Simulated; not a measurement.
# H2Al2B2, a composed functional: a self-consistent calculation at fixed positions

Program: an electronic-structure code (development build), plane waves with its own PAW datasets. The cell is a known structure type with other elements put in, at an estimated volume, with no exact symmetry. It was generated, and needn't be a real material.

## Input

Lengths are in Å, energies in eV and positions fractional. Keys for the starting density, mixing and convergence are left out.

```yaml
crystal:
  lattice:
    - [2.94812817, 0.05112146, -0.12879364]
    - [1.36304203, -6.14574884, 0.05111553]
    - [0.12478723, 0.05153425, -2.63786011]
  atoms:
    - { symbol: H, position: [0.93105, 0.17835, 0.754143] }
    - { symbol: H, position: [0.073811, 0.825495, 0.236361] }
    - { symbol: Al, position: [0.302716, 0.3957, 0.285906] }
    - { symbol: Al, position: [0.724537, 0.596137, 0.693873] }
    - { symbol: B, position: [0.463638, 0.079676, 0.224733] }
    - { symbol: B, position: [0.539171, 0.924399, 0.732669] }
kpoints:
  mp_grid: { grid: [6, 3, 7], shift: [0.0, 0.0, 0.0] }
magnetization:
  spin_polarized: false
scf:
  occupations: { method: fermi_dirac }
  lower_state_search: "off"
hamiltonian:
  pseudopotentials: { kind: paw }
  xc:
    exchange: { pbe: { weight: 1.0, kappa: 1.223, mu: 0.1011 } }
    correlation: lda
basis:
  ecutwfc: 420
```

## Result

- Free energy: -1399.2112 eV per cell, -233.2019 eV per atom (its zero depends on the PAW datasets)
- Energy extrapolated to zero smearing: -1399.1865 eV per cell
- Valence electrons: 14
- k-points at the start of the run: 64
- Spin: not polarised

Electrons near each atom are the smooth valence density's integral over a sphere (radii in Å: H 0.66, Al 1.40, B 1.15). The spheres may overlap, only waves up to 11 Å⁻¹ are summed, and the values aren't ionic charges.

| Atom | Electrons |
|---|---|
| H 1 | 0.53 |
| H 2 | 0.53 |
| Al 3 | 3.10 |
| Al 4 | 3.03 |
| B 5 | 3.25 |
| B 6 | 3.20 |

Long-wave Fourier components of the smooth valence density, as its integral over the cell times exp(-iG·r), in electrons:

| h k l | d, Å | Re | Im |
|---|---|---|---|
| 0 1 0 | 6.165 | 1.84 | -0.16 |
| 0 2 0 | 3.083 | 1.26 | -0.01 |
| 1 0 0 | 2.879 | -1.87 | 0.02 |
| 1 1 0 | 2.837 | -2.06 | 0.06 |
| 0 0 1 | 2.629 | -0.07 | -0.02 |
| 0 1 -1 | 2.450 | 0.38 | -0.12 |
| 1 -1 0 | 2.428 | -1.27 | -0.03 |
| 0 1 1 | 2.387 | 0.08 | -0.10 |
| 1 2 0 | 2.354 | -1.40 | 0.07 |
| 0 3 0 | 2.055 | -0.92 | 0.01 |
| 1 0 1 | 2.042 | -0.47 | -0.04 |
| 0 2 -1 | 2.037 | 0.41 | -0.11 |
| 1 1 1 | 2.008 | 0.53 | 0.04 |
| 0 2 1 | 1.966 | -0.34 | -0.09 |

This state isn't known to be the ground state.
